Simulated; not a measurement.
# B2Ni2Sb, PBE +U: a self-consistent calculation at fixed positions

Program: an electronic-structure code (development build), plane waves with its own PAW datasets. The cell is a known structure type with other elements put in, at an estimated volume. It was generated, and needn't be a real material.

## Input

Lengths are in Å, energies in eV and positions fractional. Keys for the starting density, mixing and convergence are left out.

```yaml
crystal:
  lattice:
    - [0.0, 3.53944, 0.0]
    - [3.53944, 0.0, 0.0]
    - [1.76972, 1.76972, -4.726134]
  atoms:
    - { symbol: B, position: [0.378, 0.378, 0.244] }
    - { symbol: B, position: [0.622, 0.622, 0.756] }
    - { symbol: Ni, position: [0.75, 0.25, 0.5] }
    - { symbol: Ni, position: [0.25, 0.75, 0.5] }
    - { symbol: Sb, position: [0.0, 0.0, 0.0] }
kpoints:
  mp_grid: { grid: [5, 5, 4], shift: [0.0, 0.0, 0.0] }
magnetization:
  spin_polarized: false
scf:
  occupations: { method: tetrahedron }
  lower_state_search: "off"
hamiltonian:
  pseudopotentials: { kind: paw }
  xc: pbe
  hubbard:
    projectors: all-electron-ortho-atomic
    sites: [{ species: Ni, l: d, u_eff: 4.14 }]
basis:
  ecutwfc: 420
```

## Result

- Free energy: -18469.8981 eV per cell, -3693.9796 eV per atom (its zero depends on the PAW datasets)
- Valence electrons: 57
- k-points at the start of the run: 33
- Spin: not polarised

Electrons near each atom are the smooth valence density's integral over a sphere (radii in Å: B 1.15, Ni 1.38, Sb 1.40). The spheres may overlap, only waves up to 11 Å⁻¹ are summed, and the values aren't ionic charges.

| Atom | Electrons |
|---|---|
| B 1 | 2.67 |
| B 2 | 2.67 |
| Ni 3 | 18.18 |
| Ni 4 | 18.18 |
| Sb 5 | 12.93 |

Eigenvalues of the Hubbard occupation matrices (for one spin):

- Ni 3 3d: 0.86 0.88 0.88 0.91 0.92
- Ni 4 3d: 0.86 0.88 0.88 0.91 0.92

Long-wave Fourier components of the smooth valence density, as its integral over the cell times exp(-iG·r), in electrons:

| h k l | d, Å | Re | Im |
|---|---|---|---|
| 0 0 1 | 4.726 | -20.1 | 0.00 |
| 0 1 0 | 3.315 | 7.30 | 0.00 |
| 0 1 1 | 3.315 | 7.30 | 0.00 |
| 1 0 0 | 3.315 | 7.30 | 0.00 |
| 1 0 1 | 3.315 | 7.30 | 0.00 |
| 1 1 1 | 2.503 | -15.4 | 0.00 |
| 1 -1 0 | 2.503 | -15.4 | 0.00 |
| 0 0 2 | 2.363 | 29.4 | 0.00 |
| 0 1 2 | 2.353 | 8.08 | 0.00 |
| 0 1 -1 | 2.353 | 8.08 | 0.00 |
| 1 0 2 | 2.353 | 8.08 | 0.00 |
| 1 0 -1 | 2.353 | 8.08 | 0.00 |
| 1 1 0 | 2.212 | 29.3 | 0.00 |
| 1 1 2 | 2.212 | 29.3 | 0.00 |

This state isn't known to be the ground state.
